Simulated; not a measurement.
# Cd4As6I2, a composed functional: a self-consistent calculation at fixed positions

Program: an electronic-structure code (development build), plane waves with its own PAW datasets. The cell matches entry 9011252 of the Crystallography Open Database, at 1.012 times its volume per atom.

## Input

Lengths are in Å, energies in eV and positions fractional. Keys for the starting density, mixing and convergence are left out.

```yaml
crystal:
  lattice:
    - [4.234086, 4.815295, 0.0]
    - [4.234086, -4.815295, 0.0]
    - [1.475205, 0.0, -7.844825]
  atoms:
    - { symbol: Cd, position: [0.3895, 0.1007, 0.71] }
    - { symbol: Cd, position: [0.8993, 0.6105, 0.79] }
    - { symbol: Cd, position: [0.6105, 0.8993, 0.29] }
    - { symbol: Cd, position: [0.1007, 0.3895, 0.21] }
    - { symbol: As, position: [0.1715, 0.0771, 0.0307] }
    - { symbol: As, position: [0.9229, 0.8285, 0.4693] }
    - { symbol: As, position: [0.8285, 0.9229, 0.9693] }
    - { symbol: As, position: [0.0771, 0.1715, 0.5307] }
    - { symbol: As, position: [0.7905, 0.2095, 0.75] }
    - { symbol: As, position: [0.2095, 0.7905, 0.25] }
    - { symbol: I, position: [0.3736, 0.6264, 0.75] }
    - { symbol: I, position: [0.6264, 0.3736, 0.25] }
kpoints:
  mp_grid: { grid: [3, 3, 3], shift: [0.5, 0.5, 0.5] }
magnetization:
  spin_polarized: false
scf:
  occupations: { method: fermi_dirac }
  lower_state_search: "off"
hamiltonian:
  pseudopotentials: { kind: paw }
  xc: { exchange: r2scan, correlation: pbe }
total_charge: -1
basis:
  ecutwfc: 500
```

## Result

- Free energy: -77304.2667 eV per cell, -6442.0222 eV per atom (its zero depends on the PAW datasets)
- Energy extrapolated to zero smearing: -77304.2181 eV per cell
- Valence electrons: 205
- k-points at the start of the run: 10
- Spin: not polarised

Electrons near each atom are the smooth valence density's integral over a sphere (radii in Å: Cd 1.40, As 1.40, I 1.40). The spheres may overlap, only waves up to 11 Å⁻¹ are summed, and the values aren't ionic charges.

| Atom | Electrons |
|---|---|
| Cd 1 | 18.74 |
| Cd 2 | 18.74 |
| Cd 3 | 18.74 |
| Cd 4 | 18.74 |
| As 5 | 14.20 |
| As 6 | 14.20 |
| As 7 | 14.20 |
| As 8 | 14.20 |
| As 9 | 14.20 |
| As 10 | 14.20 |
| I 11 | 15.15 |
| I 12 | 15.15 |

Long-wave Fourier components of the smooth valence density, as its integral over the cell times exp(-iG·r), in electrons:

| h k l | d, Å | Re | Im |
|---|---|---|---|
| 0 1 0 | 6.297 | 23.9 | 0.00 |
| 1 0 0 | 6.297 | 23.9 | 0.00 |
| 0 1 1 | 5.285 | 2.31 | 0.00 |
| 1 0 1 | 5.285 | -2.31 | 0.00 |
| 1 -1 0 | 4.815 | 3.09 | 0.00 |
| 0 1 -1 | 4.606 | -8.30 | 0.00 |
| 1 0 -1 | 4.606 | 8.30 | 0.00 |
| 1 1 0 | 4.161 | -14.1 | 0.00 |
| 1 -1 1 | 4.104 | 17.9 | 0.00 |
| 1 -1 -1 | 4.104 | -17.9 | 0.00 |
| 0 0 2 | 3.922 | -59.2 | 0.00 |
| 0 1 2 | 3.560 | 8.67 | 0.00 |
| 1 0 2 | 3.560 | 8.67 | 0.00 |
| 1 1 2 | 3.161 | -10.1 | 0.00 |

This state isn't known to be the ground state.
